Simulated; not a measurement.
# YbS2Rb, HSE06: a self-consistent calculation at fixed positions

Program: an electronic-structure code (development build), plane waves with its own PAW datasets. The cell is strained, with displaced atoms. It was generated, and needn't be a real material.

## Input

Lengths are in Å, energies in eV and positions fractional. Keys for the starting density, mixing and convergence are left out.

```yaml
crystal:
  lattice:
    - [1.965861, 3.390968, 0.01907]
    - [-1.965676, 3.390862, 0.026021]
    - [-0.013251, -2.211215, 7.345282]
  atoms:
    - { symbol: Yb, position: [0.554479, 0.58665, 0.520713] }
    - { symbol: S, position: [0.371055, 0.222009, 0.672445] }
    - { symbol: S, position: [0.823055, 0.771826, 0.275183] }
    - { symbol: Rb, position: [0.07007, 0.980619, 0.032766] }
kpoints:
  mp_grid: { grid: [3, 3, 2], shift: [0, 0, 0] }
magnetization:
  spin_polarized: false
scf:
  occupations: { method: fermi_dirac, width: 0.0289 }
hamiltonian:
  pseudopotentials: { kind: paw }
  xc: hse06
basis:
  ecutwfc: 420
```

## Result

The hybrid ran on the mesh above. Its free energy and density were then corrected to a 5×5×3 mesh, by adding the change that a PBE run showed between the two meshes.

- Free energy: -18873.0084 eV per cell, -4718.2521 eV per atom (its zero depends on the PAW datasets)
- Valence electrons: 45
- k-points at the start of the run: 10
- Spin: not polarised

Electrons near each atom are the smooth valence density's integral over a sphere (radii in Å: Yb 1.40, S 1.32, Rb 1.40). The spheres may overlap, only waves up to 11 Å⁻¹ are summed, and the values aren't ionic charges.

| Atom | Electrons |
|---|---|
| Yb 1 | 22.21 |
| S 2 | 5.59 |
| S 3 | 5.38 |
| Rb 4 | 7.57 |

Long-wave Fourier components of the smooth valence density, as the integral over the cell of the density times exp(-iG·r), in electrons:

| h k l | d, Å | Re | Im |
|---|---|---|---|
| 0 0 1 | 7.360 | -17.8 | 0.69 |
| 0 0 2 | 3.680 | 16.9 | -8.64 |
| 0 1 0 | 3.366 | -9.10 | 9.62 |
| 1 0 0 | 3.364 | -12.9 | 4.37 |
| 1 1 -1 | 3.345 | -6.40 | 10.0 |
| 1 1 0 | 3.253 | 10.1 | -11.3 |
| 1 0 -1 | 3.247 | 17.3 | -0.82 |
| 0 1 -1 | 3.241 | 14.1 | -4.57 |
| 0 1 1 | 2.908 | 21.0 | -9.47 |
| 1 0 1 | 2.900 | 22.1 | -11.9 |
| 1 1 -2 | 2.872 | 19.3 | -12.2 |
| 1 1 1 | 2.707 | -3.65 | 10.7 |
| 1 0 -2 | 2.690 | -9.89 | -1.48 |
| 0 1 -2 | 2.682 | -9.66 | 5.52 |

A later search on this cell and these settings reached a state 14 meV per atom lower, so the state above isn't the ground state.
